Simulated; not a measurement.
# Gd2Si4Ru6, PBE: a self-consistent calculation at fixed positions

Program: an electronic-structure code (development build), plane waves with its own PAW datasets. The cell is disordered. It was generated, and needn't be a real material.

## Input

Lengths are in Å, energies in eV and positions fractional. Keys for the starting density, mixing and convergence are left out.

```yaml
crystal:
  lattice:
    - [6.613488, -0.279297, -0.170454]
    - [-1.537037, 5.66616, -0.309885]
    - [0.070169, -0.429874, 5.270297]
  atoms:
    - { symbol: Gd, position: [0.42769, 0.438936, 0.683426] }
    - { symbol: Gd, position: [0.89004, 0.399258, 0.696794] }
    - { symbol: Si, position: [0.156202, 0.591169, 0.357012] }
    - { symbol: Si, position: [0.117405, 0.185251, 0.938629] }
    - { symbol: Si, position: [0.945045, 0.788166, 0.037365] }
    - { symbol: Si, position: [0.086001, 0.859787, 0.678111] }
    - { symbol: Ru, position: [0.323742, 0.799919, 0.025008] }
    - { symbol: Ru, position: [0.42097, 0.95878, 0.499019] }
    - { symbol: Ru, position: [0.086609, 0.111537, 0.3663] }
    - { symbol: Ru, position: [0.646283, 0.683864, 0.287895] }
    - { symbol: Ru, position: [0.726994, 0.906532, 0.760668] }
    - { symbol: Ru, position: [0.723771, 0.127494, 0.211889] }
kpoints:
  mp_grid: { grid: [3, 3, 4], shift: [0.5, 0.5, 0.0] }
magnetization:
  spin_polarized: false
scf:
  occupations: { method: fermi_dirac }
  lower_state_search: "off"
hamiltonian:
  pseudopotentials: { kind: paw }
  xc: pbe
basis:
  ecutwfc: 420
```

## Result

- Free energy: -56462.8027 eV per cell, -4705.2336 eV per atom (its zero depends on the PAW datasets)
- Energy extrapolated to zero smearing: -56461.9953 eV per cell
- Valence electrons: 148
- k-points at the start of the run: 19
- Spin: not polarised

Electrons near each atom are the smooth valence density's integral over a sphere (radii in Å: Gd 1.40, Si 1.40, Ru 1.40). The spheres may overlap, only waves up to 11 Å⁻¹ are summed, and the values aren't ionic charges.

| Atom | Electrons |
|---|---|
| Gd 1 | 16.15 |
| Gd 2 | 16.29 |
| Si 3 | 3.79 |
| Si 4 | 3.92 |
| Si 5 | 4.36 |
| Si 6 | 4.57 |
| Ru 7 | 15.28 |
| Ru 8 | 15.52 |
| Ru 9 | 15.54 |
| Ru 10 | 15.14 |
| Ru 11 | 15.41 |
| Ru 12 | 15.14 |

Long-wave Fourier components of the smooth valence density, as its integral over the cell times exp(-iG·r), in electrons:

| h k l | d, Å | Re | Im |
|---|---|---|---|
| 1 0 0 | 6.307 | -12.2 | 10.4 |
| 0 1 0 | 5.549 | 18.4 | 7.27 |
| 0 0 1 | 5.233 | -16.8 | 3.16 |
| 1 -1 0 | 4.987 | -3.45 | 21.0 |
| 1 0 -1 | 4.135 | 2.51 | 0.89 |
| 0 1 -1 | 4.114 | -4.23 | 32.0 |
| 1 0 1 | 3.928 | 2.88 | 1.27 |
| 1 -1 1 | 3.780 | -8.21 | 2.32 |
| 1 1 0 | 3.651 | 3.09 | -19.1 |
| 0 1 1 | 3.561 | 3.18 | -6.38 |
| 1 -1 -1 | 3.461 | -10.8 | 6.03 |
| 2 -1 0 | 3.191 | -15.3 | -2.67 |
| 1 1 -1 | 3.187 | 24.1 | 16.6 |
| 2 0 0 | 3.154 | -7.73 | 8.57 |

This state isn't known to be the ground state.
